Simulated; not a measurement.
# FeRh2Sn, RPBE: a self-consistent calculation at fixed positions

Program: an electronic-structure code (development build), plane waves with its own PAW datasets. The cell is a known structure type with other elements put in, at an estimated volume. It was generated, and needn't be a real material.

## Input

Lengths are in Å, energies in eV and positions fractional. Keys for the starting density, mixing and convergence are left out.

```yaml
crystal:
  lattice:
    - [0.0, 3.07811994, 3.07811994]
    - [3.07811994, 0.0, 3.07811994]
    - [3.07811994, 3.07811994, 0.0]
  atoms:
    - { symbol: Fe, position: [0.0, 0.0, 0.0] }
    - { symbol: Rh, position: [0.25, 0.25, 0.25] }
    - { symbol: Rh, position: [0.75, 0.75, 0.75] }
    - { symbol: Sn, position: [0.5, 0.5, 0.5] }
kpoints:
  mp_grid: { grid: [5, 5, 5], shift: [0.0, 0.0, 0.0] }
magnetization:
  spin_polarized: false
scf:
  occupations: { method: fermi_dirac, width: 0.0379 }
  lower_state_search: "off"
hamiltonian:
  pseudopotentials: { kind: paw }
  xc: rpbe
basis:
  ecutwfc: 420
```

## Result

- Free energy: -23338.3544 eV per cell, -5834.5886 eV per atom (its zero depends on the PAW datasets)
- Energy extrapolated to zero smearing: -23338.3222 eV per cell
- Valence electrons: 64
- k-points at the start of the run: 10
- Spin: not polarised

Electrons near each atom are the smooth valence density's integral over a sphere (radii in Å: Fe 1.40, Rh 1.40, Sn 1.40). The spheres may overlap, only waves up to 11 Å⁻¹ are summed, and the values aren't ionic charges.

| Atom | Electrons |
|---|---|
| Fe 1 | 15.70 |
| Rh 2 | 16.41 |
| Rh 3 | 16.41 |
| Sn 4 | 12.60 |

Long-wave Fourier components of the smooth valence density, as the integral over the cell of the density times exp(-iG·r), in electrons:

| h k l | d, Å | Re | Im |
|---|---|---|---|
| 0 1 0 | 3.554 | 3.21 | 0.00 |
| 1 0 0 | 3.554 | 3.21 | 0.00 |
| 0 0 1 | 3.554 | 3.21 | 0.00 |
| 1 1 1 | 3.554 | 3.21 | 0.00 |
| 0 1 1 | 3.078 | -1.98 | 0.00 |
| 1 0 1 | 3.078 | -1.98 | 0.00 |
| 1 1 0 | 3.078 | -1.98 | 0.00 |
| 0 1 -1 | 2.177 | 30.0 | 0.00 |
| 1 0 -1 | 2.177 | 30.0 | 0.00 |
| 1 1 2 | 2.177 | 30.0 | 0.00 |
| 1 2 1 | 2.177 | 30.0 | 0.00 |
| 1 -1 0 | 2.177 | 30.0 | 0.00 |
| 2 1 1 | 2.177 | 30.0 | 0.00 |
| 0 1 2 | 1.856 | 3.08 | 0.00 |

This state isn't known to be the ground state. Spin polarisation was switched off, and a magnetic state may lie much lower.
